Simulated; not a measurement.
# BiNaF6Au, PBE0: a self-consistent calculation at fixed positions

Program: an electronic-structure code (development build), plane waves with its own PAW datasets. The cell is a crystal's, with a point defect. It was generated, and needn't be a real material.

## Input

Lengths are in Å, energies in eV and positions fractional. Keys for the starting density, mixing and convergence are left out.

```yaml
crystal:
  lattice:
    - [5.808662, -0.039087, 0.03593]
    - [-2.938181, 4.888666, 0.062145]
    - [0.055772, -3.16059, 5.299973]
  atoms:
    - { symbol: Bi, position: [0.997595, 0.984342, 0.000687] }
    - { symbol: Na, position: [0.491016, 0.992015, 0.500777] }
    - { symbol: F, position: [0.407006, 0.221905, 0.250506] }
    - { symbol: F, position: [0.028957, 0.433478, 0.238632] }
    - { symbol: F, position: [0.809522, 0.841647, 0.2414] }
    - { symbol: F, position: [0.608755, 0.778311, 0.770462] }
    - { symbol: F, position: [0.979339, 0.59433, 0.753321] }
    - { symbol: F, position: [0.161708, 0.147178, 0.755759] }
    - { symbol: Au, position: [0.828769, 0.612374, 0.3862] }
kpoints:
  mp_grid: { grid: [2, 3, 2], shift: [0, 0, 0] }
magnetization:
  spin_polarized: false
scf:
  occupations: { method: fermi_dirac }
hamiltonian:
  pseudopotentials: { kind: paw }
  xc: pbe0
basis:
  ecutwfc: 420
```

## Result

The hybrid ran on the mesh above. Its free energy and density were then corrected to a 4×4×4 mesh, by adding the change that a PBE run showed between the two meshes.

- Free energy: -31879.0367 eV per cell, -3542.1152 eV per atom (its zero depends on the PAW datasets)
- Valence electrons: 85
- k-points at the start of the run: 8
- Spin: not polarised

Electrons near each atom are the smooth valence density's integral over a sphere (radii in Å: Bi 1.40, Na 1.40, F 0.96, Au 1.40). The spheres may overlap, only waves up to 11 Å⁻¹ are summed, and the values aren't ionic charges.

| Atom | Electrons |
|---|---|
| Bi 1 | 13.00 |
| Na 2 | 8.10 |
| F 3 | 6.75 |
| F 4 | 6.81 |
| F 5 | 6.87 |
| F 6 | 6.72 |
| F 7 | 6.75 |
| F 8 | 6.74 |
| Au 9 | 18.17 |

Long-wave Fourier components of the smooth valence density, as its integral over the cell times exp(-iG·r), in electrons:

| h k l | d, Å | Re | Im |
|---|---|---|---|
| 0 0 1 | 5.351 | -6.31 | -10.3 |
| 1 -1 0 | 4.798 | 14.9 | -16.2 |
| 1 0 0 | 4.774 | 18.7 | 13.8 |
| 0 1 -1 | 4.616 | 13.7 | -14.3 |
| 1 -1 1 | 4.244 | 4.58 | 10.0 |
| 0 1 0 | 4.223 | 4.90 | 12.0 |
| 1 0 -1 | 4.167 | 2.26 | -5.40 |
| 1 0 1 | 3.162 | 19.4 | -9.61 |
| 1 -1 -1 | 3.143 | 22.8 | 10.0 |
| 0 1 -2 | 3.048 | 23.2 | 9.70 |
| 2 -1 0 | 2.904 | 11.5 | -2.20 |
| 1 -2 1 | 2.850 | 11.8 | -3.26 |
| 1 1 -1 | 2.816 | 10.0 | -3.84 |
| 0 1 1 | 2.721 | 4.54 | 1.77 |

This state isn't known to be the ground state.
